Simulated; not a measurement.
# Ho2Au6, r2SCAN: a self-consistent calculation at fixed positions

Program: an electronic-structure code (development build), plane waves with its own PAW datasets. The cell is strained, with displaced atoms. It was generated, and needn't be a real material.

## Input

Lengths are in Å, energies in eV and positions fractional. Keys for the starting density, mixing and convergence are left out.

```yaml
crystal:
  lattice:
    - [6.033602, 0.09574, 0.256247]
    - [0.078459, 5.014773, 0.029028]
    - [0.215086, 0.029732, 4.930602]
  atoms:
    - { symbol: Ho, position: [0.995576, 0.984746, 0.660303], spin: 4.0 }
    - { symbol: Ho, position: [0.50898, 0.506997, 0.371811], spin: -4.0 }
    - { symbol: Au, position: [0.245283, 0.015534, 0.132637] }
    - { symbol: Au, position: [0.750849, 0.026537, 0.137993] }
    - { symbol: Au, position: [0.723697, 0.513263, 0.84074] }
    - { symbol: Au, position: [0.270569, 0.507024, 0.850122] }
    - { symbol: Au, position: [0.998565, 0.492833, 0.337184] }
    - { symbol: Au, position: [0.503023, 0.020564, 0.652886] }
kpoints:
  mp_grid: { grid: [3, 4, 4], shift: [0.5, 0.0, 0.0] }
magnetization:
  spin_polarized: true
scf:
  occupations: { method: fermi_dirac }
hamiltonian:
  pseudopotentials: { kind: paw }
  xc: r2scan
basis:
  ecutwfc: 500
```

## Result

- Free energy: -101649.8644 eV per cell, -12706.2330 eV per atom (its zero depends on the PAW datasets)
- Energy extrapolated to zero smearing: -101649.7905 eV per cell
- Valence electrons: 156
- k-points at the start of the run: 26
- Spin: collinear
- Total spin moment of the cell: about -0.1 μB

Electrons near each atom are the smooth valence density's integral over a sphere (radii in Å: Ho 1.40, Au 1.40). The spheres may overlap, only waves up to 11 Å⁻¹ are summed, and the values aren't ionic charges. The spin moments are the program's own, from other spheres that don't overlap.

| Atom | Electrons | Spin moment, μB |
|---|---|---|
| Ho 1 | 18.93 | 3.84 |
| Ho 2 | 19.01 | -3.89 |
| Au 3 | 17.98 | 0.00 |
| Au 4 | 18.01 | 0.00 |
| Au 5 | 18.04 | 0.00 |
| Au 6 | 18.04 | 0.00 |
| Au 7 | 17.95 | 0.00 |
| Au 8 | 18.03 | 0.00 |

Long-wave Fourier components of the smooth valence density, as its integral over the cell times exp(-iG·r), in electrons:

| h k l | d, Å | Re | Im |
|---|---|---|---|
| 1 0 0 | 6.015 | -4.27 | 1.94 |
| 0 1 0 | 5.013 | -0.41 | -2.46 |
| 0 0 1 | 4.917 | 0.03 | 3.92 |
| 1 0 1 | 3.977 | 1.32 | -5.17 |
| 1 1 0 | 3.910 | 8.13 | 1.35 |
| 1 -1 0 | 3.794 | 7.28 | -1.98 |
| 1 0 -1 | 3.656 | 1.12 | 0.68 |
| 0 1 1 | 3.527 | 0.30 | 2.28 |
| 0 1 -1 | 3.493 | 8.06 | -4.80 |
| 1 1 1 | 3.159 | -4.82 | 3.22 |
| 1 -1 1 | 3.074 | 0.77 | 7.38 |
| 2 0 0 | 3.007 | 4.38 | -2.38 |
| 1 1 -1 | 2.970 | 2.61 | -4.14 |
| 1 -1 -1 | 2.938 | -4.02 | -4.06 |

This state isn't known to be the ground state. An open f shell has many self-consistent states, and a run often ends in a higher one.
